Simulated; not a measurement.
# HgPb, r2SCAN: a self-consistent calculation at fixed positions

Program: an electronic-structure code (development build), plane waves with its own PAW datasets. The cell is a known structure type with other elements put in, at an estimated volume. It was generated, and needn't be a real material.

## Input

Lengths are in Å, energies in eV and positions fractional. Keys for the starting density, mixing and convergence are left out.

```yaml
crystal:
  lattice:
    - [0.0, 3.107559, 3.107559]
    - [3.107559, 0.0, 3.107559]
    - [3.107559, 3.107559, 0.0]
  atoms:
    - { symbol: Hg, position: [0.0, 0.0, 0.0] }
    - { symbol: Pb, position: [0.5, 0.5, 0.5] }
kpoints:
  mp_grid: { grid: [5, 5, 5], shift: [0.0, 0.0, 0.0] }
magnetization:
  spin_polarized: false
scf:
  occupations: { method: cold, width: 0.0285 }
  lower_state_search: "off"
hamiltonian:
  pseudopotentials: { kind: paw }
  xc: r2scan
basis:
  ecutwfc: 500
```

## Result

- Free energy: -25748.5678 eV per cell, -12874.2839 eV per atom (its zero depends on the PAW datasets)
- Energy extrapolated to zero smearing: -25748.5678 eV per cell
- Valence electrons: 34
- k-points at the start of the run: 10
- Spin: not polarised

Electrons near each atom are the smooth valence density's integral over a sphere (radii in Å: Hg 1.40, Pb 1.40). The spheres may overlap, only waves up to 11 Å⁻¹ are summed, and the values aren't ionic charges.

| Atom | Electrons |
|---|---|
| Hg 1 | 18.59 |
| Pb 2 | 11.95 |

Long-wave Fourier components of the smooth valence density, as its integral over the cell times exp(-iG·r), in electrons:

| h k l | d, Å | Re | Im |
|---|---|---|---|
| 0 1 0 | 3.588 | 5.46 | 0.00 |
| 1 0 0 | 3.588 | 5.46 | 0.00 |
| 1 1 1 | 3.588 | 5.46 | 0.00 |
| 0 0 1 | 3.588 | 5.46 | 0.00 |
| 0 1 1 | 3.108 | 20.6 | 0.00 |
| 1 0 1 | 3.108 | 20.6 | 0.00 |
| 1 1 0 | 3.108 | 20.6 | 0.00 |
| 1 1 2 | 2.197 | 13.9 | 0.00 |
| 1 -1 0 | 2.197 | 13.9 | 0.00 |
| 0 1 -1 | 2.197 | 13.9 | 0.00 |
| 1 0 -1 | 2.197 | 13.9 | 0.00 |
| 1 2 1 | 2.197 | 13.9 | 0.00 |
| 2 1 1 | 2.197 | 13.9 | 0.00 |
| 0 2 1 | 1.874 | 3.16 | 0.00 |

This state isn't known to be the ground state.
